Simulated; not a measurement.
# H2O8Pb2, r2SCAN: a self-consistent calculation at fixed positions

Program: an electronic-structure code (development build), plane waves with its own PAW datasets. The cell is a known structure type with other elements put in, then strained and with its atoms displaced. It was generated, and needn't be a real material.

## Input

Lengths are in Å, energies in eV and positions fractional. Keys for the starting density, mixing and convergence are left out.

```yaml
crystal:
  lattice:
    - [-0.151814, 5.192187, -0.048099]
    - [5.474847, -0.151814, 0.042499]
    - [2.614691, 2.573183, -5.589213]
  atoms:
    - { symbol: H, position: [0.375601, 0.110402, 0.800939] }
    - { symbol: H, position: [0.656848, 0.912467, 0.233842] }
    - { symbol: O, position: [0.774365, 0.576693, 0.266158] }
    - { symbol: O, position: [0.1143, 0.032882, 0.727826] }
    - { symbol: O, position: [0.472159, 0.180197, 0.267731] }
    - { symbol: O, position: [0.674388, 0.282747, 0.698336] }
    - { symbol: O, position: [0.227041, 0.417752, 0.769013] }
    - { symbol: O, position: [0.908007, 0.985129, 0.270174] }
    - { symbol: O, position: [0.509439, 0.806775, 0.785748] }
    - { symbol: O, position: [0.345345, 0.730781, 0.268272] }
    - { symbol: Pb, position: [0.846923, 0.645111, 0.736044] }
    - { symbol: Pb, position: [0.124419, 0.3747, 0.237903] }
kpoints:
  mp_grid: { grid: [4, 4, 3], shift: [0.5, 0.0, 0.5] }
magnetization:
  spin_polarized: false
scf:
  occupations: { method: cold, width: 0.0399 }
  lower_state_search: "off"
hamiltonian:
  pseudopotentials: { kind: paw }
  xc: r2scan
basis:
  ecutwfc: 500
```

## Result

- Free energy: -28392.0044 eV per cell, -2366.0004 eV per atom (its zero depends on the PAW datasets)
- Energy extrapolated to zero smearing: -28392.0055 eV per cell
- Valence electrons: 78
- k-points at the start of the run: 24
- Spin: not polarised

Electrons near each atom are the smooth valence density's integral over a sphere (radii in Å: H 0.66, O 0.95, Pb 1.40). The spheres may overlap, only waves up to 11 Å⁻¹ are summed, and the values aren't ionic charges.

| Atom | Electrons |
|---|---|
| H 1 | 0.38 |
| H 2 | 0.40 |
| O 3 | 5.29 |
| O 4 | 5.26 |
| O 5 | 5.32 |
| O 6 | 5.36 |
| O 7 | 5.24 |
| O 8 | 5.39 |
| O 9 | 5.45 |
| O 10 | 5.30 |
| Pb 11 | 11.89 |
| Pb 12 | 11.84 |

Long-wave Fourier components of the smooth valence density, as its integral over the cell times exp(-iG·r), in electrons:

| h k l | d, Å | Re | Im |
|---|---|---|---|
| 0 0 1 | 5.585 | -2.99 | -0.44 |
| 0 1 0 | 4.941 | -8.98 | 0.29 |
| 0 1 1 | 4.881 | -8.21 | 0.92 |
| 1 0 1 | 4.736 | -8.56 | -4.59 |
| 1 0 0 | 4.671 | 6.18 | 0.40 |
| 1 -1 0 | 3.874 | 4.35 | 0.42 |
| 1 1 1 | 3.660 | 1.53 | -0.57 |
| 1 -1 1 | 3.220 | 9.31 | 6.46 |
| 1 -1 -1 | 3.147 | -8.79 | 1.88 |
| 0 1 -1 | 3.100 | 4.45 | 0.96 |
| 1 1 2 | 3.065 | 12.1 | 0.46 |
| 1 1 0 | 3.058 | -11.2 | -2.35 |
| 0 1 2 | 3.056 | 1.98 | 0.80 |
| 1 0 2 | 3.051 | -2.42 | -3.28 |

This state isn't known to be the ground state.
